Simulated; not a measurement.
# CaAl2Ge2, PBEsol: a self-consistent calculation at fixed positions

Program: an electronic-structure code (development build), plane waves with its own PAW datasets. The cell is a known structure type with other elements put in, at an estimated volume, with no exact symmetry. It was generated, and needn't be a real material.

## Input

Lengths are in Å, energies in eV and positions fractional. Keys for the starting density, mixing and convergence are left out.

```yaml
crystal:
  lattice:
    - [2.15374734, 3.66835397, -0.01420136]
    - [-2.14349013, 3.6624322, -0.04544898]
    - [0.05405935, -0.05957974, 7.33793021]
  atoms:
    - { symbol: Ca, position: [0.995454, 0.970634, 0.003251] }
    - { symbol: Al, position: [0.304893, 0.371018, 0.63916] }
    - { symbol: Al, position: [0.677354, 0.649947, 0.357929] }
    - { symbol: Ge, position: [0.308504, 0.303825, 0.269667] }
    - { symbol: Ge, position: [0.681486, 0.662772, 0.747137] }
kpoints:
  mp_grid: { grid: [5, 5, 3], shift: [0.5, 0.0, 0.5] }
magnetization:
  spin_polarized: false
scf:
  occupations: { method: gaussian, width: 0.0106 }
  lower_state_search: "off"
hamiltonian:
  pseudopotentials: { kind: paw }
  xc: pbesol
basis:
  ecutwfc: 420
```

## Result

- Free energy: -11351.4591 eV per cell, -2270.2918 eV per atom (its zero depends on the PAW datasets)
- Energy extrapolated to zero smearing: -11351.4590 eV per cell
- Valence electrons: 44
- k-points at the start of the run: 38
- Spin: not polarised

Electrons near each atom are the smooth valence density's integral over a sphere (radii in Å: Ca 1.40, Al 1.40, Ge 1.40). The spheres may overlap, only waves up to 11 Å⁻¹ are summed, and the values aren't ionic charges.

| Atom | Electrons |
|---|---|
| Ca 1 | 8.42 |
| Al 2 | 2.00 |
| Al 3 | 1.99 |
| Ge 4 | 13.12 |
| Ge 5 | 13.08 |

Long-wave Fourier components of the smooth valence density, as its integral over the cell times exp(-iG·r), in electrons:

| h k l | d, Å | Re | Im |
|---|---|---|---|
| 0 0 1 | 7.337 | 4.05 | -0.09 |
| 1 0 0 | 3.712 | -2.66 | -0.12 |
| 0 1 0 | 3.702 | -4.07 | 0.29 |
| 0 0 2 | 3.668 | -15.2 | 1.98 |
| 1 1 0 | 3.665 | -8.78 | -0.58 |
| 0 1 -1 | 3.333 | 24.6 | 4.28 |
| 1 0 1 | 3.318 | -11.0 | 0.54 |
| 1 0 -1 | 3.306 | 24.7 | 1.90 |
| 1 1 -1 | 3.300 | -6.87 | -1.31 |
| 0 1 1 | 3.278 | -10.6 | 0.00 |
| 1 1 1 | 3.257 | 21.3 | 2.48 |
| 0 1 -2 | 2.633 | 10.4 | 2.17 |
| 1 0 2 | 2.615 | 13.8 | -0.77 |
| 1 1 -2 | 2.614 | 17.7 | 4.53 |

This state isn't known to be the ground state.
